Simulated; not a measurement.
# TlCl, r2SCAN with spin-orbit coupling: a self-consistent calculation at fixed positions

Program: an electronic-structure code (development build), plane waves with its own PAW datasets. The cell matches entry 1011364 of the Crystallography Open Database, at 1.062 times its volume per atom.

## Input

Lengths are in Å, energies in eV and positions fractional. Keys for the starting density, mixing and convergence are left out.

```yaml
crystal:
  lattice:
    - [3.907488, 0.0, 0.0]
    - [0.0, 3.907488, 0.0]
    - [0.0, 0.0, 3.907488]
  atoms:
    - { symbol: Tl, position: [0.0, 0.0, 0.0] }
    - { symbol: Cl, position: [0.5, 0.5, 0.5] }
kpoints:
  mp_grid: { grid: [5, 5, 5], shift: [0.5, 0.5, 0.5] }
magnetization:
  noncollinear: true
  spin_orbit: true
scf:
  occupations: { method: fermi_dirac }
hamiltonian:
  pseudopotentials: { kind: paw_fr }
  xc: r2scan
basis:
  ecutwfc: 500
```

## Result

- Free energy: -12511.0030 eV per cell, -6255.5015 eV per atom (its zero depends on the PAW datasets)
- Energy extrapolated to zero smearing: -12511.0030 eV per cell
- Valence electrons: 20
- k-points at the start of the run: 10
- Spin: spinor wavefunctions, with every site's spin moment under 0.01 μB

Electrons near each atom are the smooth valence density's integral over a sphere (radii in Å: Tl 1.40, Cl 1.28). The spheres may overlap, only waves up to 11 Å⁻¹ are summed, and the values aren't ionic charges.

| Atom | Electrons |
|---|---|
| Tl 1 | 11.11 |
| Cl 2 | 6.17 |

Long-wave Fourier components of the smooth valence density, as its integral over the cell times exp(-iG·r), in electrons:

| h k l | d, Å | Re | Im |
|---|---|---|---|
| 0 0 1 | 3.908 | 3.88 | 0.00 |
| 0 1 0 | 3.908 | 3.88 | 0.00 |
| 1 0 0 | 3.908 | 3.88 | 0.00 |
| 0 1 1 | 2.763 | 9.42 | 0.00 |
| 0 1 -1 | 2.763 | 9.42 | 0.00 |
| 1 0 1 | 2.763 | 9.42 | 0.00 |
| 1 0 -1 | 2.763 | 9.42 | 0.00 |
| 1 1 0 | 2.763 | 9.42 | 0.00 |
| 1 -1 0 | 2.763 | 9.42 | 0.00 |
| 1 1 1 | 2.256 | 2.85 | 0.00 |
| 1 1 -1 | 2.256 | 2.85 | 0.00 |
| 1 -1 1 | 2.256 | 2.85 | 0.00 |
| 1 -1 -1 | 2.256 | 2.85 | 0.00 |
| 0 0 2 | 1.954 | 4.91 | 0.00 |

This state isn't known to be the ground state.
